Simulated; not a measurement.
# S8PbMo6Se, revPBE: a self-consistent calculation at fixed positions

Program: an electronic-structure code (development build), plane waves with its own PAW datasets. The cell is a crystal's, with a point defect. It was generated, and needn't be a real material.

## Input

Lengths are in Å, energies in eV and positions fractional. Keys for the starting density, mixing and convergence are left out.

```yaml
crystal:
  lattice:
    - [4.811815, 2.777617, 3.916352]
    - [-4.81598, 2.724044, 3.958671]
    - [-0.048478, -5.487169, 3.927416]
  atoms:
    - { symbol: S, position: [0.242438, 0.240318, 0.239015] }
    - { symbol: S, position: [0.755025, 0.760775, 0.760476] }
    - { symbol: S, position: [0.380502, 0.123514, 0.742899] }
    - { symbol: S, position: [0.741743, 0.384476, 0.129794] }
    - { symbol: S, position: [0.123923, 0.735531, 0.389302] }
    - { symbol: S, position: [0.616288, 0.878374, 0.260524] }
    - { symbol: S, position: [0.252778, 0.617944, 0.879657] }
    - { symbol: S, position: [0.87347, 0.255764, 0.621064] }
    - { symbol: Pb, position: [0.001612, 0.006606, 0.002511] }
    - { symbol: Mo, position: [0.227927, 0.412093, 0.561809] }
    - { symbol: Mo, position: [0.561495, 0.225827, 0.411522] }
    - { symbol: Mo, position: [0.411658, 0.559896, 0.228159] }
    - { symbol: Mo, position: [0.77194, 0.589436, 0.436763] }
    - { symbol: Mo, position: [0.437042, 0.766171, 0.58211] }
    - { symbol: Mo, position: [0.584464, 0.436809, 0.772398] }
    - { symbol: Se, position: [0.034574, 0.395377, 0.981078] }
kpoints:
  mp_grid: { grid: [3, 3, 3], shift: [0.0, 0.0, 0.5] }
magnetization:
  spin_polarized: false
scf:
  occupations: { method: fermi_dirac, width: 0.0238 }
  lower_state_search: "off"
hamiltonian:
  pseudopotentials: { kind: paw }
  xc: revpbe
basis:
  ecutwfc: 420
```

## Result

- Free energy: -54398.3590 eV per cell, -3399.8974 eV per atom (its zero depends on the PAW datasets)
- Energy extrapolated to zero smearing: -54398.3545 eV per cell
- Valence electrons: 162
- k-points at the start of the run: 14
- Spin: not polarised

Electrons near each atom are the smooth valence density's integral over a sphere (radii in Å: S 1.32, Pb 1.40, Mo 1.40, Se 1.40). The spheres may overlap, only waves up to 11 Å⁻¹ are summed, and the values aren't ionic charges.

| Atom | Electrons |
|---|---|
| S 1 | 5.53 |
| S 2 | 5.42 |
| S 3 | 5.37 |
| S 4 | 5.60 |
| S 5 | 5.41 |
| S 6 | 5.39 |
| S 7 | 5.55 |
| S 8 | 5.37 |
| Pb 9 | 11.90 |
| Mo 10 | 12.71 |
| Mo 11 | 12.69 |
| Mo 12 | 12.71 |
| Mo 13 | 12.67 |
| Mo 14 | 12.70 |
| Mo 15 | 12.67 |
| Se 16 | 15.33 |

Long-wave Fourier components of the smooth valence density, as its integral over the cell times exp(-iG·r), in electrons:

| h k l | d, Å | Re | Im |
|---|---|---|---|
| 0 1 0 | 6.802 | -40.2 | -9.42 |
| 1 0 0 | 6.798 | -14.4 | -3.59 |
| 0 0 1 | 6.747 | -14.3 | 1.08 |
| 0 1 1 | 4.834 | 9.16 | -10.3 |
| 1 -1 0 | 4.814 | 9.28 | 11.0 |
| 1 1 0 | 4.803 | 6.01 | -5.37 |
| 1 0 -1 | 4.793 | 30.3 | -4.75 |
| 1 0 1 | 4.784 | 31.9 | -1.10 |
| 0 1 -1 | 4.747 | 5.99 | -7.75 |
| 1 -1 -1 | 3.945 | 6.12 | 9.97 |
| 1 1 1 | 3.934 | 13.8 | -6.98 |
| 1 -1 1 | 3.892 | 3.76 | 8.59 |
| 1 1 -1 | 3.892 | 0.91 | -4.71 |
| 0 2 0 | 3.401 | 2.87 | 9.50 |

This state isn't known to be the ground state.
